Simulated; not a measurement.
# Cs4Se4Mn2, LDA with spin-orbit coupling: a self-consistent calculation at fixed positions

Program: an electronic-structure code (development build), plane waves with its own PAW datasets. The cell is a known structure type with other elements put in, at an estimated volume. It was generated, and needn't be a real material.

## Input

Lengths are in Å, energies in eV and positions fractional. Keys for the starting density, mixing and convergence are left out.

```yaml
crystal:
  lattice:
    - [0.0, 0.0, 6.949914]
    - [7.752089, 0.0, 0.0]
    - [3.876044, 7.39773, -3.474957]
  atoms:
    - { symbol: Cs, position: [0.14641, 0.18569, 0.29282] }
    - { symbol: Cs, position: [0.85359, 0.81431, 0.70718] }
    - { symbol: Cs, position: [0.35359, 0.47851, 0.70718] }
    - { symbol: Cs, position: [0.64641, 0.52149, 0.29282] }
    - { symbol: Se, position: [0.89905, 0.28505, 0.7981] }
    - { symbol: Se, position: [0.10095, 0.71495, 0.2019] }
    - { symbol: Se, position: [0.60095, 0.08315, 0.2019] }
    - { symbol: Se, position: [0.39905, 0.91685, 0.7981] }
    - { symbol: Mn, position: [0.25, 0.0, 0.0] }
    - { symbol: Mn, position: [0.75, 0.0, 0.0] }
kpoints:
  mp_grid: { grid: [3, 3, 3], shift: [0.0, 0.0, 0.0] }
magnetization:
  noncollinear: true
  spin_orbit: true
scf:
  occupations: { method: fermi_dirac }
hamiltonian:
  pseudopotentials: { kind: paw_fr }
  xc: lda
basis:
  ecutwfc: 420
```

## Result

- Free energy: -51255.2377 eV per cell, -5125.5238 eV per atom (its zero depends on the PAW datasets)
- Energy extrapolated to zero smearing: -51254.9319 eV per cell
- Valence electrons: 130
- k-points at the start of the run: 27 (the crystal's symmetry wasn't imposed)
- Spin: spinor wavefunctions, with every site's spin moment under 0.01 μB

Electrons near each atom are the smooth valence density's integral over a sphere (radii in Å: Cs 1.40, Se 1.40, Mn 1.40). The spheres may overlap, only waves up to 11 Å⁻¹ are summed, and the values aren't ionic charges.

| Atom | Electrons |
|---|---|
| Cs 1 | 6.67 |
| Cs 2 | 6.67 |
| Cs 3 | 6.67 |
| Cs 4 | 6.67 |
| Se 5 | 14.89 |
| Se 6 | 14.89 |
| Se 7 | 14.89 |
| Se 8 | 14.89 |
| Mn 9 | 14.00 |
| Mn 10 | 14.00 |

Long-wave Fourier components of the smooth valence density, as its integral over the cell times exp(-iG·r), in electrons:

| h k l | d, Å | Re | Im |
|---|---|---|---|
| 0 0 1 | 7.398 | 38.2 | 0.00 |
| 0 1 0 | 6.867 | 38.5 | 0.00 |
| 0 1 1 | 6.867 | 38.5 | 0.00 |
| 1 1 -1 | 4.240 | -29.1 | 0.00 |
| 1 -1 0 | 4.240 | -29.1 | 0.00 |
| 1 1 1 | 4.240 | 29.1 | 0.00 |
| 1 -1 -2 | 4.240 | 29.1 | 0.00 |
| 0 1 -1 | 4.161 | 26.2 | 0.00 |
| 0 1 2 | 4.161 | 26.2 | 0.00 |
| 0 2 1 | 3.876 | -19.8 | 0.00 |
| 0 0 2 | 3.699 | -32.0 | 0.00 |
| 2 0 -1 | 3.475 | 40.7 | 0.00 |
| 0 2 0 | 3.433 | 14.6 | 0.00 |
| 0 2 2 | 3.433 | 14.6 | 0.00 |

A later search on this cell and these settings reached a lower state, so the state above isn't the ground state.
